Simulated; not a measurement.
# In2I4Mg2, RPBE: a self-consistent calculation at fixed positions

Program: an electronic-structure code (development build), plane waves with its own PAW datasets. The cell is a known structure type with other elements put in, at an estimated volume. It was generated, and needn't be a real material.

## Input

Lengths are in Å, energies in eV and positions fractional. Keys for the starting density, mixing and convergence are left out.

```yaml
crystal:
  lattice:
    - [0.0, 6.882581, 0.0]
    - [6.882581, 0.0, 0.0]
    - [3.441291, 3.441291, -6.722255]
  atoms:
    - { symbol: In, position: [0.5, 0.5, 0.0] }
    - { symbol: In, position: [0.25, 0.75, 0.5] }
    - { symbol: I, position: [0.375, 0.3868, 0.75] }
    - { symbol: I, position: [0.6132, 0.125, 0.25] }
    - { symbol: I, position: [0.875, 0.8632, 0.75] }
    - { symbol: I, position: [0.1368, 0.625, 0.25] }
    - { symbol: Mg, position: [0.0, 0.0, 0.0] }
    - { symbol: Mg, position: [0.75, 0.25, 0.5] }
kpoints:
  mp_grid: { grid: [3, 3, 3], shift: [0.0, 0.0, 0.5] }
magnetization:
  spin_polarized: false
scf:
  occupations: { method: gaussian, width: 0.262 }
  lower_state_search: "off"
hamiltonian:
  pseudopotentials: { kind: paw }
  xc: rpbe
basis:
  ecutwfc: 420
```

## Result

- Free energy: -45153.3560 eV per cell, -5644.1695 eV per atom (its zero depends on the PAW datasets)
- Energy extrapolated to zero smearing: -45153.2505 eV per cell
- Valence electrons: 114
- k-points at the start of the run: 6
- Spin: not polarised

Electrons near each atom are the smooth valence density's integral over a sphere (radii in Å: In 1.40, I 1.40, Mg 1.40). The spheres may overlap, only waves up to 11 Å⁻¹ are summed, and the values aren't ionic charges.

| Atom | Electrons |
|---|---|
| In 1 | 11.52 |
| In 2 | 11.52 |
| I 3 | 15.15 |
| I 4 | 15.15 |
| I 5 | 15.15 |
| I 6 | 15.15 |
| Mg 7 | 8.74 |
| Mg 8 | 8.74 |

Long-wave Fourier components of the smooth valence density, as its integral over the cell times exp(-iG·r), in electrons:

| h k l | d, Å | Re | Im |
|---|---|---|---|
| 0 1 0 | 6.127 | -3.82 | 3.82 |
| 0 1 1 | 6.127 | -3.82 | -3.82 |
| 1 0 0 | 6.127 | -3.82 | -3.82 |
| 1 0 1 | 6.127 | -3.82 | 3.82 |
| 1 1 0 | 3.942 | 34.0 | 49.2 |
| 1 -1 1 | 3.942 | 34.0 | 49.2 |
| 1 -1 -1 | 3.942 | 34.0 | -49.2 |
| 1 1 2 | 3.942 | 34.0 | -49.2 |
| 0 1 2 | 3.756 | -0.06 | 0.06 |
| 0 1 -1 | 3.756 | -0.06 | -0.06 |
| 1 0 2 | 3.756 | -0.06 | -0.06 |
| 1 0 -1 | 3.756 | -0.06 | 0.06 |
| 0 2 1 | 3.441 | -13.0 | 0.00 |
| 2 0 1 | 3.441 | -13.0 | 0.00 |

This state isn't known to be the ground state.
